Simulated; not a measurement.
# Cd2Ni2, a composed functional: a self-consistent calculation at fixed positions

Program: an electronic-structure code (development build), plane waves with its own PAW datasets. The cell is a known structure type with other elements put in, then strained and with its atoms displaced. It was generated, and needn't be a real material.

## Input

Lengths are in Å, energies in eV and positions fractional. Keys for the starting density, mixing and convergence are left out.

```yaml
crystal:
  lattice:
    - [4.298106, 0.018656, -0.053671]
    - [0.018656, 4.165527, 0.180787]
    - [-0.050719, 0.170845, 3.993036]
  atoms:
    - { symbol: Cd, position: [0.970932, 0.477004, 0.53071] }
    - { symbol: Cd, position: [0.494425, 0.990911, 0.474022] }
    - { symbol: Ni, position: [0.024606, 0.983023, 0.017759], spin: 2.0 }
    - { symbol: Ni, position: [0.494396, 0.503173, 0.017328], spin: 2.0 }
kpoints:
  mp_grid: { grid: [4, 4, 5], shift: [0, 0, 0] }
magnetization:
  spin_polarized: true
scf:
  occupations: { method: cold, width: 0.0167 }
hamiltonian:
  pseudopotentials: { kind: paw }
  xc:
    exchange: pbe
    correlation: pbe
    exx: { coeff: 0.234, omega: 0.222 }
basis:
  ecutwfc: 420
```

## Result

- Free energy: -28190.9333 eV per cell, -7047.7333 eV per atom (its zero depends on the PAW datasets)
- Energy extrapolated to zero smearing: -28190.9333 eV per cell
- Valence electrons: 76
- k-points at the start of the run: 42
- Spin: collinear
- Total spin moment of the cell: about 1.9 μB

Electrons near each atom are the smooth valence density's integral over a sphere (radii in Å: Cd 1.40, Ni 1.38). The spheres may overlap, only waves up to 11 Å⁻¹ are summed, and the values aren't ionic charges. The spin moments are the program's own, from other spheres that don't overlap.

| Atom | Electrons | Spin moment, μB |
|---|---|---|
| Cd 1 | 18.77 | 0.00 |
| Cd 2 | 18.78 | 0.00 |
| Ni 3 | 17.22 | 0.99 |
| Ni 4 | 17.23 | 0.97 |

Long-wave Fourier components of the smooth valence density, as its integral over the cell times exp(-iG·r), in electrons:

| h k l | d, Å | Re | Im |
|---|---|---|---|
| 1 0 0 | 4.297 | -0.45 | -0.57 |
| 0 1 0 | 4.154 | 0.06 | 0.56 |
| 0 0 1 | 3.981 | -0.76 | -2.89 |
| 0 1 1 | 3.006 | 0.44 | -1.92 |
| 1 1 0 | 3.002 | 1.08 | -6.03 |
| 1 -1 0 | 2.971 | -0.10 | -2.98 |
| 1 0 -1 | 2.958 | 0.93 | -9.15 |
| 1 0 1 | 2.883 | -0.72 | 0.19 |
| 0 1 -1 | 2.758 | -0.89 | 7.20 |
| 1 -1 -1 | 2.477 | 46.8 | 0.69 |
| 1 1 1 | 2.450 | 46.5 | 1.35 |
| 1 1 -1 | 2.348 | 44.0 | 6.90 |
| 1 -1 1 | 2.295 | 43.7 | -5.00 |
| 2 0 0 | 2.148 | 41.3 | 1.67 |

This state isn't known to be the ground state.
